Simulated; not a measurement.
# GeCs2F6, PBE: a self-consistent calculation at fixed positions

Program: an electronic-structure code (development build), plane waves with its own PAW datasets. The cell is a slab in vacuum. It was generated, and needn't be a real material.

## Input

Lengths are in Å, energies in eV and positions fractional. Keys for the starting density, mixing and convergence are left out.

```yaml
crystal:
  lattice:
    - [6.357021, 0.0, 0.0]
    - [-0.002498, 9.000542, 0.0]
    - [0.0, 0.0, 19.10551267]
  atoms:
    - { symbol: Ge, position: [0.091973, 0.112884, 0.45488964] }
    - { symbol: Cs, position: [0.596571, 0.343272, 0.45582817] }
    - { symbol: Cs, position: [0.605771, 0.840986, 0.44980827] }
    - { symbol: F, position: [0.310649, 0.114589, 0.51573563] }
    - { symbol: F, position: [0.77538, 0.599957, 0.55510223] }
    - { symbol: F, position: [0.383867, 0.588535, 0.54840941] }
    - { symbol: F, position: [0.895329, 0.110845, 0.50893996] }
    - { symbol: F, position: [0.074056, 0.302914, 0.44771256] }
    - { symbol: F, position: [0.084446, 0.896682, 0.44489777] }
kpoints:
  mp_grid: { grid: [3, 2, 1], shift: [0.5, 0.0, 0.0] }
magnetization:
  spin_polarized: false
scf:
  occupations: { method: fermi_dirac }
  lower_state_search: "off"
hamiltonian:
  pseudopotentials: { kind: paw }
  xc: pbe
efield:
  axis: 3
  dipole_correction: true
  amplitude: 0.109
basis:
  ecutwfc: 420
```

## Result

- Free energy: -20486.4792 eV per cell, -2276.2755 eV per atom (its zero depends on the PAW datasets)
- Energy extrapolated to zero smearing: -20486.3211 eV per cell
- Valence electrons: 74
- k-points at the start of the run: 4
- Spin: not polarised

Electrons near each atom are the smooth valence density's integral over a sphere (radii in Å: Ge 1.40, Cs 1.40, F 0.96). The spheres may overlap, only waves up to 11 Å⁻¹ are summed, and the values aren't ionic charges.

| Atom | Electrons |
|---|---|
| Ge 1 | 14.99 |
| Cs 2 | 6.68 |
| Cs 3 | 6.66 |
| F 4 | 6.70 |
| F 5 | 6.46 |
| F 6 | 6.46 |
| F 7 | 6.84 |
| F 8 | 6.75 |
| F 9 | 6.64 |

Long-wave Fourier components of the smooth valence density, as its integral over the cell times exp(-iG·r), in electrons:

| h k l | d, Å | Re | Im |
|---|---|---|---|
| 0 0 1 | 19.105 | -70.2 | -7.65 |
| 0 0 2 | 9.553 | 59.5 | 13.6 |
| 0 1 0 | 9.001 | 11.9 | -11.8 |
| 0 1 1 | 8.142 | -16.3 | 4.79 |
| 0 1 -1 | 8.142 | -7.05 | 18.7 |
| 0 1 2 | 6.551 | 19.7 | 1.28 |
| 0 1 -2 | 6.551 | 2.58 | -24.2 |
| 0 0 3 | 6.369 | -44.2 | -16.9 |
| 1 0 0 | 6.357 | 10.4 | -5.37 |
| 1 0 1 | 6.032 | -12.3 | 0.44 |
| 1 0 -1 | 6.032 | -7.70 | 10.2 |
| 1 0 2 | 5.292 | 13.2 | 4.18 |
| 1 0 -2 | 5.292 | 4.51 | -14.3 |
| 0 1 3 | 5.199 | -21.7 | -5.52 |

This state isn't known to be the ground state.
